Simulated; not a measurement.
# SnK2Cl6, LDA: a self-consistent calculation at fixed positions

Program: an electronic-structure code (development build), plane waves with its own PAW datasets. The cell is strained, with displaced atoms. It was generated, and needn't be a real material.

## Input

Lengths are in Å, energies in eV and positions fractional. Keys for the starting density, mixing and convergence are left out.

```yaml
crystal:
  lattice:
    - [0.009103, 4.856842, 4.838742]
    - [4.943335, 0.047856, 4.799988]
    - [4.992159, 4.866912, -0.000968]
  atoms:
    - { symbol: Sn, position: [0.988727, 0.060601, 0.002253] }
    - { symbol: K, position: [0.265645, 0.237917, 0.259337] }
    - { symbol: K, position: [0.791684, 0.721253, 0.724137] }
    - { symbol: Cl, position: [0.739063, 0.304226, 0.213335] }
    - { symbol: Cl, position: [0.190356, 0.75026, 0.293891] }
    - { symbol: Cl, position: [0.223146, 0.763908, 0.762021] }
    - { symbol: Cl, position: [0.734051, 0.274354, 0.758369] }
    - { symbol: Cl, position: [0.280001, 0.24751, 0.727069] }
    - { symbol: Cl, position: [0.793639, 0.744462, 0.203476] }
kpoints:
  mp_grid: { grid: [3, 3, 3], shift: [0.0, 0.0, 0.5] }
magnetization:
  spin_polarized: false
scf:
  occupations: { method: fermi_dirac, width: 0.0196 }
  lower_state_search: "off"
hamiltonian:
  pseudopotentials: { kind: paw }
  xc: lda
basis:
  ecutwfc: 420
```

## Result

- Free energy: -15148.5779 eV per cell, -1683.1753 eV per atom (its zero depends on the PAW datasets)
- Energy extrapolated to zero smearing: -15148.5779 eV per cell
- Valence electrons: 74
- k-points at the start of the run: 14
- Spin: not polarised

Electrons near each atom are the smooth valence density's integral over a sphere (radii in Å: Sn 1.40, K 1.40, Cl 1.28). The spheres may overlap, only waves up to 11 Å⁻¹ are summed, and the values aren't ionic charges.

| Atom | Electrons |
|---|---|
| Sn 1 | 12.43 |
| K 2 | 7.79 |
| K 3 | 7.82 |
| Cl 4 | 6.26 |
| Cl 5 | 6.20 |
| Cl 6 | 6.16 |
| Cl 7 | 6.20 |
| Cl 8 | 6.21 |
| Cl 9 | 6.19 |

Long-wave Fourier components of the smooth valence density, as its integral over the cell times exp(-iG·r), in electrons:

| h k l | d, Å | Re | Im |
|---|---|---|---|
| 0 0 1 | 5.648 | 11.2 | 0.37 |
| 1 1 1 | 5.648 | 12.5 | -3.38 |
| 1 0 0 | 5.634 | 15.3 | 0.91 |
| 0 1 0 | 5.574 | 7.47 | -3.69 |
| 0 1 1 | 4.963 | 6.99 | -5.19 |
| 1 0 1 | 4.838 | 7.75 | 3.55 |
| 1 1 0 | 4.820 | 7.04 | 0.28 |
| 1 1 2 | 3.485 | 11.0 | 0.38 |
| 1 0 -1 | 3.472 | 11.4 | 4.66 |
| 1 -1 0 | 3.444 | 10.8 | -6.85 |
| 1 2 1 | 3.443 | 9.55 | -3.52 |
| 2 1 1 | 3.428 | 11.9 | -3.51 |
| 0 1 -1 | 3.401 | 10.7 | -3.74 |
| 0 1 2 | 2.992 | 8.77 | -1.64 |

This state isn't known to be the ground state.
